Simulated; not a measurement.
# Zn2Hg2Ba2, a composed functional: a self-consistent calculation at fixed positions

Program: an electronic-structure code (development build), plane waves with its own PAW datasets. The cell is a known structure type with other elements put in, then strained and with its atoms displaced. It was generated, and needn't be a real material.

## Input

Lengths are in Å, energies in eV and positions fractional. Keys for the starting density, mixing and convergence are left out.

```yaml
crystal:
  lattice:
    - [4.606416, -0.007399, -0.026145]
    - [-2.309616, 4.010584, 0.008372]
    - [-0.052943, -0.01099, 9.558273]
  atoms:
    - { symbol: Zn, position: [0.324025, 0.66275, 0.752346] }
    - { symbol: Zn, position: [0.656298, 0.337805, 0.248226] }
    - { symbol: Hg, position: [0.330835, 0.676558, 0.254719] }
    - { symbol: Hg, position: [0.656931, 0.319671, 0.737971] }
    - { symbol: Ba, position: [0.996515, 0.974802, 0.010871] }
    - { symbol: Ba, position: [0.017115, 0.014856, 0.508728] }
kpoints:
  mp_grid: { grid: [3, 3, 1], shift: [0, 0, 0] }
magnetization:
  spin_polarized: false
scf:
  occupations: { method: fermi_dirac, width: 0.0778 }
hamiltonian:
  pseudopotentials: { kind: paw }
  xc:
    exchange: pbe
    correlation: pbe
    exx: { coeff: 0.499, omega: 0.216 }
basis:
  ecutwfc: 420
```

## Result

The hybrid ran on the mesh above. Its free energy and density were then corrected to a 5×5×2 mesh, by adding the change that a PBE run showed between the two meshes.

- Free energy: -46198.3787 eV per cell, -7699.7298 eV per atom (its zero depends on the PAW datasets)
- Valence electrons: 84
- k-points at the start of the run: 5
- Spin: not polarised

Electrons near each atom are the smooth valence density's integral over a sphere (radii in Å: Zn 1.40, Hg 1.40, Ba 1.40). The spheres may overlap, only waves up to 11 Å⁻¹ are summed, and the values aren't ionic charges.

| Atom | Electrons |
|---|---|
| Zn 1 | 11.19 |
| Zn 2 | 11.20 |
| Hg 3 | 18.74 |
| Hg 4 | 18.74 |
| Ba 5 | 7.33 |
| Ba 6 | 7.35 |

Long-wave Fourier components of the smooth valence density, as its integral over the cell times exp(-iG·r), in electrons:

| h k l | d, Å | Re | Im |
|---|---|---|---|
| 0 0 1 | 9.558 | -1.72 | -0.17 |
| 0 0 2 | 4.779 | -41.1 | -2.98 |
| 0 1 0 | 4.007 | -13.0 | 0.18 |
| 1 -1 0 | 3.999 | -15.3 | -1.81 |
| 1 0 0 | 3.988 | -15.1 | -1.64 |
| 1 -1 -1 | 3.700 | -7.21 | 0.48 |
| 0 1 -1 | 3.698 | -9.78 | 1.50 |
| 1 0 -1 | 3.695 | 9.29 | 0.02 |
| 0 1 1 | 3.692 | 10.7 | 2.08 |
| 1 -1 1 | 3.678 | 8.45 | -0.39 |
| 1 0 1 | 3.666 | -7.81 | 0.02 |
| 0 0 3 | 3.186 | 3.41 | 0.15 |
| 1 -1 -2 | 3.080 | 31.6 | 0.59 |
| 1 0 -2 | 3.078 | 26.1 | 1.02 |

This state isn't known to be the ground state.
